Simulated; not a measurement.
# Sb2Ag2Ta, r2SCAN: a self-consistent calculation at fixed positions

Program: an electronic-structure code (development build), plane waves with its own PAW datasets. The cell is a known structure type with other elements put in, then strained and with its atoms displaced. It was generated, and needn't be a real material.

## Input

Lengths are in Å, energies in eV and positions fractional. Keys for the starting density, mixing and convergence are left out.

```yaml
crystal:
  lattice:
    - [0.03326, 4.5754, 0.005149]
    - [4.527789, 0.03326, 0.001584]
    - [2.278676, 2.298321, -5.265646]
  atoms:
    - { symbol: Sb, position: [0.371893, 0.423737, 0.263075] }
    - { symbol: Sb, position: [0.674281, 0.645684, 0.702623] }
    - { symbol: Ag, position: [0.703344, 0.25395, 0.540427] }
    - { symbol: Ag, position: [0.318067, 0.748008, 0.480972] }
    - { symbol: Ta, position: [0.000641, 0.011199, 0.968585] }
kpoints:
  mp_grid: { grid: [4, 4, 4], shift: [0.0, 0.0, 0.5] }
magnetization:
  spin_polarized: false
scf:
  occupations: { method: methfessel_paxton, width: 0.1644 }
  lower_state_search: "off"
hamiltonian:
  pseudopotentials: { kind: paw }
  xc: r2scan
basis:
  ecutwfc: 500
```

## Result

- Free energy: -38142.6765 eV per cell, -7628.5353 eV per atom (its zero depends on the PAW datasets)
- Energy extrapolated to zero smearing: -38142.6749 eV per cell
- Valence electrons: 81
- k-points at the start of the run: 32
- Spin: not polarised

Electrons near each atom are the smooth valence density's integral over a sphere (radii in Å: Sb 1.40, Ag 1.40, Ta 1.40). The spheres may overlap, only waves up to 11 Å⁻¹ are summed, and the values aren't ionic charges.

| Atom | Electrons |
|---|---|
| Sb 1 | 13.37 |
| Sb 2 | 13.49 |
| Ag 3 | 18.53 |
| Ag 4 | 18.56 |
| Ta 5 | 10.69 |

Long-wave Fourier components of the smooth valence density, as its integral over the cell times exp(-iG·r), in electrons:

| h k l | d, Å | Re | Im |
|---|---|---|---|
| 0 0 1 | 5.269 | -26.9 | 3.66 |
| 1 0 0 | 4.200 | -14.7 | 2.56 |
| 1 0 1 | 4.193 | -1.48 | 1.61 |
| 0 1 0 | 4.161 | -8.41 | 3.07 |
| 0 1 1 | 4.159 | 4.15 | 1.89 |
| 1 1 1 | 3.242 | -0.94 | -0.13 |
| 1 -1 0 | 3.195 | 0.48 | 3.28 |
| 1 0 -1 | 2.789 | 32.8 | -4.96 |
| 1 0 2 | 2.783 | 19.6 | 3.21 |
| 0 1 -1 | 2.776 | 13.8 | -5.90 |
| 0 1 2 | 2.774 | 12.2 | 3.15 |
| 1 1 0 | 2.764 | 26.9 | -1.57 |
| 1 1 2 | 2.759 | 23.7 | -2.27 |
| 1 -1 -1 | 2.733 | 18.4 | -0.41 |

This state isn't known to be the ground state.
